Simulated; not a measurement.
# Ge2Cd2Ba, a composed functional: a self-consistent calculation at fixed positions

Program: an electronic-structure code (development build), plane waves with its own PAW datasets. The cell matches entry 1563694 of the Crystallography Open Database, at 1.038 times its volume per atom.

## Input

Lengths are in Å, energies in eV and positions fractional. Keys for the starting density, mixing and convergence are left out.

```yaml
crystal:
  lattice:
    - [0.0, 4.737196, 0.0]
    - [4.737196, 0.0, 0.0]
    - [2.368598, 2.368598, -5.792382]
  atoms:
    - { symbol: Ge, position: [0.38734, 0.38734, 0.22532] }
    - { symbol: Ge, position: [0.61266, 0.61266, 0.77468] }
    - { symbol: Cd, position: [0.75, 0.25, 0.5] }
    - { symbol: Cd, position: [0.25, 0.75, 0.5] }
    - { symbol: Ba, position: [0.0, 0.0, 0.0] }
kpoints:
  mp_grid: { grid: [4, 4, 3], shift: [0.0, 0.0, 0.0] }
magnetization:
  spin_polarized: false
scf:
  occupations: { method: fermi_dirac }
  lower_state_search: "off"
hamiltonian:
  pseudopotentials: { kind: paw }
  xc: { exchange: { b88: 0.12, rpw86: 0.88 }, correlation: pbe }
basis:
  ecutwfc: 420
```

## Result

- Free energy: -31247.4069 eV per cell, -6249.4814 eV per atom (its zero depends on the PAW datasets)
- Energy extrapolated to zero smearing: -31247.3717 eV per cell
- Valence electrons: 78
- k-points at the start of the run: 17
- Spin: not polarised

Electrons near each atom are the smooth valence density's integral over a sphere (radii in Å: Ge 1.40, Cd 1.40, Ba 1.40). The spheres may overlap, only waves up to 11 Å⁻¹ are summed, and the values aren't ionic charges.

| Atom | Electrons |
|---|---|
| Ge 1 | 12.89 |
| Ge 2 | 12.89 |
| Cd 3 | 18.75 |
| Cd 4 | 18.75 |
| Ba 5 | 7.36 |

Long-wave Fourier components of the smooth valence density, as its integral over the cell times exp(-iG·r), in electrons:

| h k l | d, Å | Re | Im |
|---|---|---|---|
| 0 0 1 | 5.792 | -24.5 | 0.00 |
| 0 1 0 | 4.385 | -11.9 | 0.00 |
| 0 1 1 | 4.385 | -11.9 | 0.00 |
| 1 0 0 | 4.385 | -11.9 | 0.00 |
| 1 0 1 | 4.385 | -11.9 | 0.00 |
| 1 1 1 | 3.350 | -4.27 | 0.00 |
| 1 -1 0 | 3.350 | -4.27 | 0.00 |
| 0 1 2 | 2.993 | 13.6 | 0.00 |
| 0 1 -1 | 2.993 | 13.6 | 0.00 |
| 1 0 2 | 2.993 | 13.6 | 0.00 |
| 1 0 -1 | 2.993 | 13.6 | 0.00 |
| 1 1 0 | 2.900 | 32.4 | 0.00 |
| 1 1 2 | 2.900 | 32.4 | 0.00 |
| 1 -1 1 | 2.900 | 32.4 | 0.00 |

This state isn't known to be the ground state.
